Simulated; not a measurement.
# La2Co2AlC, r2SCAN: a self-consistent calculation at fixed positions

Program: an electronic-structure code (development build), plane waves with its own PAW datasets. The cell is strained, with displaced atoms. It was generated, and needn't be a real material.

## Input

Lengths are in Å, energies in eV and positions fractional. Keys for the starting density, mixing and convergence are left out.

```yaml
crystal:
  lattice:
    - [-2.078751, 3.057405, 4.495929]
    - [4.152143, -0.005603, 0.001303]
    - [2.070561, 2.881927, -4.381643]
  atoms:
    - { symbol: La, position: [0.189341, 0.687938, 0.816074] }
    - { symbol: La, position: [0.804224, 0.312519, 0.183988] }
    - { symbol: Co, position: [0.284167, 0.992743, 0.280003] }
    - { symbol: Co, position: [0.71116, 0.030495, 0.704008] }
    - { symbol: Al, position: [0.48141, 0.487327, 0.477506] }
    - { symbol: C, position: [0.985382, 0.995795, 0.004079] }
kpoints:
  mp_grid: { grid: [4, 5, 4], shift: [0.0, 0.5, 0.5] }
magnetization:
  spin_polarized: false
scf:
  occupations: { method: fermi_dirac, width: 0.0701 }
  lower_state_search: "off"
hamiltonian:
  pseudopotentials: { kind: paw }
  xc: r2scan
basis:
  ecutwfc: 500
```

## Result

- Free energy: -23586.1041 eV per cell, -3931.0173 eV per atom (its zero depends on the PAW datasets)
- Energy extrapolated to zero smearing: -23586.0733 eV per cell
- Valence electrons: 63
- k-points at the start of the run: 40
- Spin: not polarised

Electrons near each atom are the smooth valence density's integral over a sphere (radii in Å: La 1.40, Co 1.39, Al 1.40, C 1.06). The spheres may overlap, only waves up to 11 Å⁻¹ are summed, and the values aren't ionic charges.

| Atom | Electrons |
|---|---|
| La 1 | 8.30 |
| La 2 | 8.31 |
| Co 3 | 17.45 |
| Co 4 | 17.39 |
| Al 5 | 2.36 |
| C 6 | 4.19 |

Long-wave Fourier components of the smooth valence density, as its integral over the cell times exp(-iG·r), in electrons:

| h k l | d, Å | Re | Im |
|---|---|---|---|
| 1 0 0 | 5.024 | -0.13 | 0.10 |
| 0 0 1 | 4.849 | 0.29 | -0.70 |
| 1 0 -1 | 4.437 | 24.8 | -0.92 |
| 0 1 0 | 3.762 | 25.3 | -2.07 |
| 1 -1 -1 | 3.760 | 25.4 | 1.34 |
| 1 -1 0 | 3.407 | -15.4 | -0.82 |
| 0 1 1 | 3.398 | -9.44 | 0.28 |
| 1 0 1 | 2.968 | -11.8 | -1.00 |
| 2 -1 -1 | 2.731 | -0.58 | 0.18 |
| 1 1 0 | 2.728 | 4.72 | 0.56 |
| 2 0 -1 | 2.689 | -9.29 | 0.28 |
| 0 1 -1 | 2.675 | -1.36 | 1.10 |
| 1 -1 -2 | 2.669 | 3.80 | 0.29 |
| 1 0 -2 | 2.608 | -9.53 | 0.68 |

This state isn't known to be the ground state.
